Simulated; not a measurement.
# Nb2O4Na2, r2SCAN: a self-consistent calculation at fixed positions

Program: an electronic-structure code (development build), plane waves with its own PAW datasets. The cell is disordered. It was generated, and needn't be a real material.

## Input

Lengths are in Å, energies in eV and positions fractional. Keys for the starting density, mixing and convergence are left out.

```yaml
crystal:
  lattice:
    - [5.625141, -0.005017, -0.826801]
    - [-1.789724, 4.642624, -0.556379]
    - [-0.200355, -0.810752, 3.593508]
  atoms:
    - { symbol: Nb, position: [0.772372, 0.725895, 0.551128] }
    - { symbol: Nb, position: [0.021351, 0.457343, 0.911062] }
    - { symbol: O, position: [0.662336, 0.491597, 0.925442] }
    - { symbol: O, position: [0.197584, 0.435838, 0.454685] }
    - { symbol: O, position: [0.133032, 0.105323, 0.964069] }
    - { symbol: O, position: [0.393952, 0.443663, 0.990406] }
    - { symbol: Na, position: [0.315007, 0.997673, 0.52584] }
    - { symbol: Na, position: [0.692374, 0.086075, 0.170068] }
kpoints:
  mp_grid: { grid: [4, 4, 5], shift: [0.0, 0.5, 0.5] }
magnetization:
  spin_polarized: false
scf:
  occupations: { method: fermi_dirac }
  lower_state_search: "off"
hamiltonian:
  pseudopotentials: { kind: paw }
  xc: r2scan
basis:
  ecutwfc: 500
```

## Result

- Free energy: -14368.9330 eV per cell, -1796.1166 eV per atom (its zero depends on the PAW datasets)
- Energy extrapolated to zero smearing: -14368.8700 eV per cell
- Valence electrons: 68
- k-points at the start of the run: 40
- Spin: not polarised

Electrons near each atom are the smooth valence density's integral over a sphere (radii in Å: Nb 1.40, O 0.95, Na 1.40). The spheres may overlap, only waves up to 11 Å⁻¹ are summed, and the values aren't ionic charges.

| Atom | Electrons |
|---|---|
| Nb 1 | 11.64 |
| Nb 2 | 11.76 |
| O 3 | 5.84 |
| O 4 | 5.67 |
| O 5 | 5.69 |
| O 6 | 5.73 |
| Na 7 | 8.72 |
| Na 8 | 8.72 |

Long-wave Fourier components of the smooth valence density, as the integral over the cell of the density times exp(-iG·r), in electrons:

| h k l | d, Å | Re | Im |
|---|---|---|---|
| 1 0 0 | 5.056 | 3.97 | 0.76 |
| 0 1 0 | 4.341 | -6.97 | -4.40 |
| 1 -1 0 | 4.313 | 4.24 | 0.14 |
| 0 1 -1 | 3.346 | -5.64 | -5.00 |
| 0 0 1 | 3.334 | 4.23 | 3.76 |
| 1 0 -1 | 3.328 | -0.05 | -2.01 |
| 1 1 -1 | 2.794 | 0.99 | 6.17 |
| 1 -1 1 | 2.786 | 5.90 | 9.39 |
| 1 1 0 | 2.767 | -11.7 | -1.39 |
| 2 -1 0 | 2.745 | -3.05 | 4.64 |
| 2 0 0 | 2.528 | -13.2 | -5.34 |
| 1 -1 -1 | 2.511 | -6.52 | -0.21 |
| 1 0 1 | 2.441 | 4.31 | 7.54 |
| 2 0 -1 | 2.434 | 15.3 | -13.8 |

This state isn't known to be the ground state.
